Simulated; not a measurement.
# BiKF6, a composed functional: a self-consistent calculation at fixed positions

Program: an electronic-structure code (development build), plane waves with its own PAW datasets. The cell is a known structure type with other elements put in, at an estimated volume. It was generated, and needn't be a real material.

## Input

Lengths are in Å, energies in eV and positions fractional. Keys for the starting density, mixing and convergence are left out.

```yaml
crystal:
  lattice:
    - [3.832886, 2.212915, 2.613907]
    - [-3.832886, 2.212915, 2.613907]
    - [0.0, -4.425841, 2.613907]
  atoms:
    - { symbol: Bi, position: [0.0, 0.0, 0.0] }
    - { symbol: K, position: [0.5, 0.5, 0.5] }
    - { symbol: F, position: [0.716, 0.789, 0.103] }
    - { symbol: F, position: [0.103, 0.716, 0.789] }
    - { symbol: F, position: [0.789, 0.103, 0.716] }
    - { symbol: F, position: [0.284, 0.211, 0.897] }
    - { symbol: F, position: [0.897, 0.284, 0.211] }
    - { symbol: F, position: [0.211, 0.897, 0.284] }
kpoints:
  mp_grid: { grid: [4, 4, 4], shift: [0.0, 0.0, 0.0] }
magnetization:
  spin_polarized: false
scf:
  occupations: { method: fermi_dirac }
  lower_state_search: "off"
hamiltonian:
  pseudopotentials: { kind: paw }
  xc: { exchange: r2scan, correlation: pbesol }
basis:
  ecutwfc: 500
```

## Result

- Free energy: -18840.0618 eV per cell, -2355.0077 eV per atom (its zero depends on the PAW datasets)
- Energy extrapolated to zero smearing: -18840.0618 eV per cell
- Valence electrons: 66
- k-points at the start of the run: 14
- Spin: not polarised

Electrons near each atom are the smooth valence density's integral over a sphere (radii in Å: Bi 1.40, K 1.40, F 0.96). The spheres may overlap, only waves up to 11 Å⁻¹ are summed, and the values aren't ionic charges.

| Atom | Electrons |
|---|---|
| Bi 1 | 14.31 |
| K 2 | 7.78 |
| F 3 | 6.82 |
| F 4 | 6.82 |
| F 5 | 6.82 |
| F 6 | 6.82 |
| F 7 | 6.82 |
| F 8 | 6.82 |

Long-wave Fourier components of the smooth valence density, as the integral over the cell of the density times exp(-iG·r), in electrons:

| h k l | d, Å | Re | Im |
|---|---|---|---|
| 0 0 1 | 5.067 | 15.0 | 0.00 |
| 0 1 0 | 5.067 | 15.0 | 0.00 |
| 1 0 0 | 5.067 | 15.0 | 0.00 |
| 1 -1 0 | 3.833 | 12.4 | 0.00 |
| 1 0 -1 | 3.833 | 12.4 | 0.00 |
| 0 1 -1 | 3.833 | 12.4 | 0.00 |
| 1 0 1 | 3.376 | 16.5 | 0.00 |
| 0 1 1 | 3.376 | 16.5 | 0.00 |
| 1 1 0 | 3.376 | 16.5 | 0.00 |
| 1 -1 1 | 3.057 | 9.55 | 0.00 |
| 1 -1 -1 | 3.057 | 9.55 | 0.00 |
| 1 1 -1 | 3.057 | 9.55 | 0.00 |
| 1 1 1 | 2.614 | -21.4 | 0.00 |
| 0 0 2 | 2.533 | -4.38 | 0.00 |

This state isn't known to be the ground state.
